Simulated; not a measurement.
# Br2P4Zn2, a composed functional: a self-consistent calculation at fixed positions

Program: an electronic-structure code (development build), plane waves with its own PAW datasets. The cell is a known structure type with other elements put in, at an estimated volume. It was generated, and needn't be a real material.

## Input

Lengths are in Å, energies in eV and positions fractional. Keys for the starting density, mixing and convergence are left out.

```yaml
crystal:
  lattice:
    - [0.0, 5.820315, 0.0]
    - [5.820315, 0.0, 0.0]
    - [2.910158, 2.910158, -5.820315]
  atoms:
    - { symbol: Br, position: [0.5, 0.5, 0.0] }
    - { symbol: Br, position: [0.25, 0.75, 0.5] }
    - { symbol: P, position: [0.375, 0.362, 0.75] }
    - { symbol: P, position: [0.638, 0.125, 0.25] }
    - { symbol: P, position: [0.875, 0.888, 0.75] }
    - { symbol: P, position: [0.112, 0.625, 0.25] }
    - { symbol: Zn, position: [0.0, 0.0, 0.0] }
    - { symbol: Zn, position: [0.75, 0.25, 0.5] }
kpoints:
  mp_grid: { grid: [2, 2, 2], shift: [0, 0, 0] }
magnetization:
  spin_polarized: false
scf:
  occupations: { method: methfessel_paxton, width: 0.0296 }
hamiltonian:
  pseudopotentials: { kind: paw }
  xc:
    exchange: pbe
    correlation: pbe
    exx: { coeff: 0.328, omega: 0.218 }
basis:
  ecutwfc: 420
```

## Result

The hybrid ran on the mesh above. Its free energy and density were then corrected to a 4×4×3 mesh, by adding the change that a PBE run showed between the two meshes.

- Free energy: -15226.6060 eV per cell, -1903.3258 eV per atom (its zero depends on the PAW datasets)
- Valence electrons: 58
- k-points at the start of the run: 4
- Spin: not polarised

Electrons near each atom are the smooth valence density's integral over a sphere (radii in Å: Br 1.40, P 1.39, Zn 1.40). The spheres may overlap, only waves up to 11 Å⁻¹ are summed, and the values aren't ionic charges.

| Atom | Electrons |
|---|---|
| Br 1 | 5.99 |
| Br 2 | 5.99 |
| P 3 | 4.22 |
| P 4 | 4.23 |
| P 5 | 4.23 |
| P 6 | 4.22 |
| Zn 7 | 11.24 |
| Zn 8 | 11.24 |

Long-wave Fourier components of the smooth valence density, as its integral over the cell times exp(-iG·r), in electrons:

| h k l | d, Å | Re | Im |
|---|---|---|---|
| 0 1 0 | 5.206 | 5.82 | -5.81 |
| 1 0 0 | 5.206 | 5.81 | 5.82 |
| 0 1 1 | 5.206 | 5.81 | 5.81 |
| 1 0 1 | 5.206 | 5.81 | -5.81 |
| 1 1 0 | 3.360 | 24.5 | 8.52 |
| 1 -1 1 | 3.360 | 24.5 | 8.52 |
| 1 -1 -1 | 3.360 | 24.5 | -8.52 |
| 1 1 2 | 3.360 | 24.4 | -8.51 |
| 0 1 -1 | 3.228 | 5.56 | 5.56 |
| 1 0 -1 | 3.228 | 5.56 | -5.56 |
| 0 1 2 | 3.228 | 5.56 | -5.56 |
| 1 0 2 | 3.228 | 5.56 | 5.56 |
| 0 0 2 | 2.910 | 15.5 | 0.00 |
| 0 2 1 | 2.910 | 15.5 | 0.00 |

This state isn't known to be the ground state.
